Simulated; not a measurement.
# La3Os2N10, r2SCAN: a self-consistent calculation at fixed positions

Program: an electronic-structure code (development build), plane waves with its own PAW datasets. The cell is a known structure type with other elements put in, then strained and with its atoms displaced. It was generated, and needn't be a real material.

## Input

Lengths are in Å, energies in eV and positions fractional. Keys for the starting density, mixing and convergence are left out.

```yaml
crystal:
  lattice:
    - [4.059402, 4.159281, -0.007443]
    - [3.824899, -3.926309, 0.002899]
    - [3.020826, 0.097304, -6.405499]
  atoms:
    - { symbol: La, position: [0.50245, 0.500044, 0.002773] }
    - { symbol: La, position: [0.233089, 0.754833, 0.496496] }
    - { symbol: La, position: [0.742146, 0.25, 0.504662] }
    - { symbol: Os, position: [0.133717, 0.121072, 0.829799] }
    - { symbol: Os, position: [0.868669, 0.856228, 0.174958] }
    - { symbol: "N", position: [0.861666, 0.876043, 0.898615] }
    - { symbol: "N", position: [0.142033, 0.15063, 0.109704] }
    - { symbol: "N", position: [0.379416, 0.90103, 0.786598] }
    - { symbol: "N", position: [0.107297, 0.630855, 0.209365] }
    - { symbol: "N", position: [0.624452, 0.109107, 0.206253] }
    - { symbol: "N", position: [0.897457, 0.374012, 0.787592] }
    - { symbol: "N", position: [0.394352, 0.398422, 0.726318] }
    - { symbol: "N", position: [0.598942, 0.598121, 0.281205] }
    - { symbol: "N", position: [0.173285, 0.179587, 0.531232] }
    - { symbol: "N", position: [0.808947, 0.818465, 0.476877] }
kpoints:
  mp_grid: { grid: [4, 4, 3], shift: [0.0, 0.5, 0.0] }
magnetization:
  spin_polarized: false
scf:
  occupations: { method: fermi_dirac }
  lower_state_search: "off"
hamiltonian:
  pseudopotentials: { kind: paw }
  xc: r2scan
basis:
  ecutwfc: 500
```

## Result

- Free energy: -45432.1899 eV per cell, -3028.8127 eV per atom (its zero depends on the PAW datasets)
- Energy extrapolated to zero smearing: -45431.9645 eV per cell
- Valence electrons: 115
- k-points at the start of the run: 24
- Spin: not polarised

Electrons near each atom are the smooth valence density's integral over a sphere (radii in Å: La 1.40, Os 1.40, N 1.02). The spheres may overlap, only waves up to 11 Å⁻¹ are summed, and the values aren't ionic charges.

| Atom | Electrons |
|---|---|
| La 1 | 8.26 |
| La 2 | 8.22 |
| La 3 | 8.24 |
| Os 4 | 16.03 |
| Os 5 | 15.96 |
| N 6 | 4.96 |
| N 7 | 4.73 |
| N 8 | 4.78 |
| N 9 | 4.79 |
| N 10 | 4.69 |
| N 11 | 4.69 |
| N 12 | 4.86 |
| N 13 | 4.91 |
| N 14 | 4.72 |
| N 15 | 4.70 |

Long-wave Fourier components of the smooth valence density, as its integral over the cell times exp(-iG·r), in electrons:

| h k l | d, Å | Re | Im |
|---|---|---|---|
| 0 0 1 | 6.404 | 5.51 | -0.14 |
| 1 0 0 | 5.484 | 13.1 | -0.01 |
| 0 1 0 | 5.209 | 13.0 | 0.54 |
| 1 0 1 | 5.075 | 21.6 | -0.43 |
| 0 1 1 | 4.843 | 22.5 | 1.42 |
| 1 -1 0 | 4.038 | 24.8 | -2.08 |
| 1 1 1 | 3.897 | 19.9 | 0.60 |
| 1 0 -1 | 3.617 | -13.1 | -0.38 |
| 1 1 0 | 3.561 | 7.74 | 0.47 |
| 0 1 -1 | 3.539 | -13.2 | -1.52 |
| 1 -1 1 | 3.419 | 17.0 | -0.16 |
| 1 -1 -1 | 3.412 | 17.8 | 0.34 |
| 1 0 2 | 3.276 | 1.02 | 0.49 |
| 0 1 2 | 3.208 | 0.16 | 0.65 |

This state isn't known to be the ground state.
